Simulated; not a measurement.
# Te2Er6Mn, PBE: a self-consistent calculation at fixed positions

Program: an electronic-structure code (development build), plane waves with its own PAW datasets. The cell is a known structure type with other elements put in, then strained and with its atoms displaced. It was generated, and needn't be a real material.

## Input

Lengths are in Å, energies in eV and positions fractional. Keys for the starting density, mixing and convergence are left out.

```yaml
crystal:
  lattice:
    - [7.834798, 0.049358, -0.106921]
    - [-3.874653, 6.76994, 0.286015]
    - [-0.052067, 0.130767, 4.035695]
  atoms:
    - { symbol: Te, position: [0.315908, 0.658922, 0.009489] }
    - { symbol: Te, position: [0.666066, 0.337231, 0.98477] }
    - { symbol: Er, position: [0.597843, 0.992079, 0.496158] }
    - { symbol: Er, position: [0.390527, 0.396395, 0.480649] }
    - { symbol: Er, position: [0.009532, 0.615137, 0.505056] }
    - { symbol: Mn, position: [0.009427, 0.004113, 0.491409] }
    - { symbol: Er, position: [0.235931, 0.005191, 0.018882] }
    - { symbol: Er, position: [0.771653, 0.756401, 0.018673] }
    - { symbol: Er, position: [0.012357, 0.23439, 0.033752] }
kpoints:
  mp_grid: { grid: [3, 3, 5], shift: [0.5, 0.5, 0.5] }
magnetization:
  spin_polarized: false
scf:
  occupations: { method: gaussian, width: 0.0849 }
  lower_state_search: "off"
hamiltonian:
  pseudopotentials: { kind: paw }
  xc: pbe
basis:
  ecutwfc: 420
```

## Result

- Free energy: -90377.6979 eV per cell, -10041.9664 eV per atom (its zero depends on the PAW datasets)
- Energy extrapolated to zero smearing: -90377.4181 eV per cell
- Valence electrons: 179
- k-points at the start of the run: 23
- Spin: not polarised

Electrons near each atom are the smooth valence density's integral over a sphere (radii in Å: Te 1.40, Er 1.40, Mn 1.40). The spheres may overlap, only waves up to 11 Å⁻¹ are summed, and the values aren't ionic charges.

| Atom | Electrons |
|---|---|
| Te 1 | 14.36 |
| Te 2 | 14.32 |
| Er 3 | 20.06 |
| Er 4 | 20.13 |
| Er 5 | 20.14 |
| Mn 6 | 14.74 |
| Er 7 | 20.29 |
| Er 8 | 20.22 |
| Er 9 | 20.29 |

Long-wave Fourier components of the smooth valence density, as its integral over the cell times exp(-iG·r), in electrons:

| h k l | d, Å | Re | Im |
|---|---|---|---|
| 1 0 0 | 6.824 | 13.7 | -5.60 |
| 0 1 0 | 6.783 | 10.7 | 0.99 |
| 1 -1 0 | 6.742 | 13.7 | -2.45 |
| 0 0 1 | 4.028 | 10.5 | -9.81 |
| 1 1 0 | 3.940 | -2.85 | 7.18 |
| 2 -1 0 | 3.916 | 4.68 | -6.46 |
| 1 -2 0 | 3.893 | -3.11 | 9.04 |
| 0 1 1 | 3.570 | 2.28 | -4.18 |
| 1 -1 -1 | 3.547 | 4.10 | 2.94 |
| 1 0 1 | 3.484 | 4.66 | -1.69 |
| 1 0 -1 | 3.454 | 10.2 | 2.94 |
| 2 0 0 | 3.412 | 7.74 | -5.01 |
| 0 2 0 | 3.392 | 8.48 | -2.50 |
| 1 -1 1 | 3.375 | 10.5 | -7.91 |

This state isn't known to be the ground state.
